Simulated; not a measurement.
# Cs4Cl4, PBE: a self-consistent calculation at fixed positions

Program: an electronic-structure code (development build), plane waves with its own PAW datasets. The cell is disordered. It was generated, and needn't be a real material.

## Input

Lengths are in Å, energies in eV and positions fractional. Keys for the starting density, mixing and convergence are left out.

```yaml
crystal:
  lattice:
    - [6.368265, -0.977375, -0.920409]
    - [-0.242613, 6.94082, -1.841187]
    - [1.88447, 5.542262, 7.00745]
  atoms:
    - { symbol: Cs, position: [0.949275, 0.75238, 0.389917] }
    - { symbol: Cs, position: [0.71353, 0.288397, 0.064736] }
    - { symbol: Cs, position: [0.378641, 0.320805, 0.469563] }
    - { symbol: Cs, position: [0.279586, 0.697665, 0.821356] }
    - { symbol: Cl, position: [0.471998, 0.894517, 0.406959] }
    - { symbol: Cl, position: [0.403995, 0.808096, 0.155582] }
    - { symbol: Cl, position: [0.892984, 0.252507, 0.672987] }
    - { symbol: Cl, position: [0.807545, 0.871726, 0.709478] }
kpoints:
  mp_grid: { grid: [3, 3, 2], shift: [0.0, 0.5, 0.0] }
magnetization:
  spin_polarized: false
scf:
  occupations: { method: fermi_dirac }
  lower_state_search: "off"
hamiltonian:
  pseudopotentials: { kind: paw }
  xc: pbe
basis:
  ecutwfc: 420
```

## Result

- Free energy: -27012.2496 eV per cell, -3376.5312 eV per atom (its zero depends on the PAW datasets)
- Energy extrapolated to zero smearing: -27012.2480 eV per cell
- Valence electrons: 64
- k-points at the start of the run: 10
- Spin: not polarised

Electrons near each atom are the smooth valence density's integral over a sphere (radii in Å: Cs 1.40, Cl 1.28). The spheres may overlap, only waves up to 11 Å⁻¹ are summed, and the values aren't ionic charges.

| Atom | Electrons |
|---|---|
| Cs 1 | 6.69 |
| Cs 2 | 6.67 |
| Cs 3 | 6.68 |
| Cs 4 | 6.68 |
| Cl 5 | 6.23 |
| Cl 6 | 6.21 |
| Cl 7 | 6.19 |
| Cl 8 | 6.20 |

Long-wave Fourier components of the smooth valence density, as its integral over the cell times exp(-iG·r), in electrons:

| h k l | d, Å | Re | Im |
|---|---|---|---|
| 0 0 1 | 8.419 | -9.72 | 0.92 |
| 0 1 0 | 6.558 | 4.88 | 8.88 |
| 0 1 1 | 6.545 | -0.54 | -1.93 |
| 1 0 0 | 6.430 | -5.45 | 2.60 |
| 1 0 1 | 5.270 | -6.38 | 11.4 |
| 1 -1 0 | 4.993 | -11.1 | 5.20 |
| 1 0 -1 | 4.964 | 1.61 | -8.66 |
| 1 -1 -1 | 4.852 | -2.21 | -1.81 |
| 0 1 -1 | 4.412 | -5.86 | 1.05 |
| 0 1 2 | 4.400 | -15.6 | -11.5 |
| 1 1 1 | 4.361 | 8.72 | -1.97 |
| 1 1 0 | 4.273 | 5.47 | 1.85 |
| 0 0 2 | 4.210 | -1.36 | 0.30 |
| 1 -1 1 | 3.894 | -16.5 | 4.95 |

This state isn't known to be the ground state.
